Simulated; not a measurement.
# Ho2S4Na2Se, r2SCAN +U: a self-consistent calculation at fixed positions

Program: an electronic-structure code (development build), plane waves with its own PAW datasets. The cell is a crystal's, with a point defect. It was generated, and needn't be a real material.

## Input

Lengths are in Å, energies in eV and positions fractional. Keys for the starting density, mixing and convergence are left out.

```yaml
crystal:
  lattice:
    - [6.351471, 3.553627, 0.042597]
    - [-2.175238, 3.654226, -0.036169]
    - [0.094895, -2.451196, 6.749249]
  atoms:
    - { symbol: Ho, position: [0.003848, 0.001311, 0.006566] }
    - { symbol: Ho, position: [0.49538, 0.502094, 0.997448] }
    - { symbol: S, position: [0.121609, 0.371896, 0.778712] }
    - { symbol: S, position: [0.62292, 0.87476, 0.762014] }
    - { symbol: S, position: [0.388323, 0.110948, 0.213871] }
    - { symbol: S, position: [0.879217, 0.60797, 0.210703] }
    - { symbol: Na, position: [0.251131, 0.76351, 0.499822] }
    - { symbol: Na, position: [0.752052, 0.269914, 0.510724] }
    - { symbol: Se, position: [0.422866, 0.285934, 0.599075] }
kpoints:
  mp_grid: { grid: [3, 5, 3], shift: [0.0, 0.5, 0.5] }
magnetization:
  spin_polarized: false
scf:
  occupations: { method: gaussian, width: 0.0127 }
hamiltonian:
  pseudopotentials: { kind: paw }
  xc: r2scan
  hubbard: { projectors: atomic, sites: [{ species: Ho, l: f, u_eff: 5.78 }] }
basis:
  ecutwfc: 500
```

## Result

- Free energy: -34742.6938 eV per cell, -3860.2993 eV per atom (its zero depends on the PAW datasets)
- Energy extrapolated to zero smearing: -34742.6935 eV per cell
- Valence electrons: 100
- k-points at the start of the run: 23
- Spin: not polarised

Electrons near each atom are the smooth valence density's integral over a sphere (radii in Å: Ho 1.40, S 1.32, Na 1.40, Se 1.40). The spheres may overlap, only waves up to 11 Å⁻¹ are summed, and the values aren't ionic charges.

| Atom | Electrons |
|---|---|
| Ho 1 | 18.68 |
| Ho 2 | 18.79 |
| S 3 | 5.32 |
| S 4 | 5.30 |
| S 5 | 5.37 |
| S 6 | 5.34 |
| Na 7 | 8.48 |
| Na 8 | 8.29 |
| Se 9 | 15.19 |

Eigenvalues of the Hubbard occupation matrices (for one spin):

- Ho 1 4f: 0.01 0.14 1.00 1.00 1.00 1.00 1.00
- Ho 2 4f: 0.01 0.14 1.00 1.00 1.00 1.00 1.00

Long-wave Fourier components of the smooth valence density, as its integral over the cell times exp(-iG·r), in electrons:

| h k l | d, Å | Re | Im |
|---|---|---|---|
| 1 0 0 | 7.175 | -13.2 | -7.63 |
| 0 0 1 | 6.737 | 12.8 | 8.82 |
| 1 0 -1 | 5.377 | 6.98 | 12.3 |
| 1 0 1 | 4.549 | 13.1 | -3.74 |
| 0 1 -1 | 4.074 | -5.58 | 12.4 |
| 0 1 0 | 4.034 | -3.23 | -12.4 |
| 1 -1 0 | 3.639 | 22.7 | -10.2 |
| 2 0 0 | 3.587 | 23.5 | 10.5 |
| 1 1 -1 | 3.577 | 22.6 | -6.43 |
| 1 -1 1 | 3.510 | 29.1 | 13.0 |
| 2 0 -1 | 3.410 | 30.8 | -9.92 |
| 1 1 0 | 3.405 | 26.9 | 9.05 |
| 0 0 2 | 3.369 | 34.7 | -14.1 |
| 1 0 -2 | 3.265 | 0.57 | -11.2 |

This state isn't known to be the ground state.
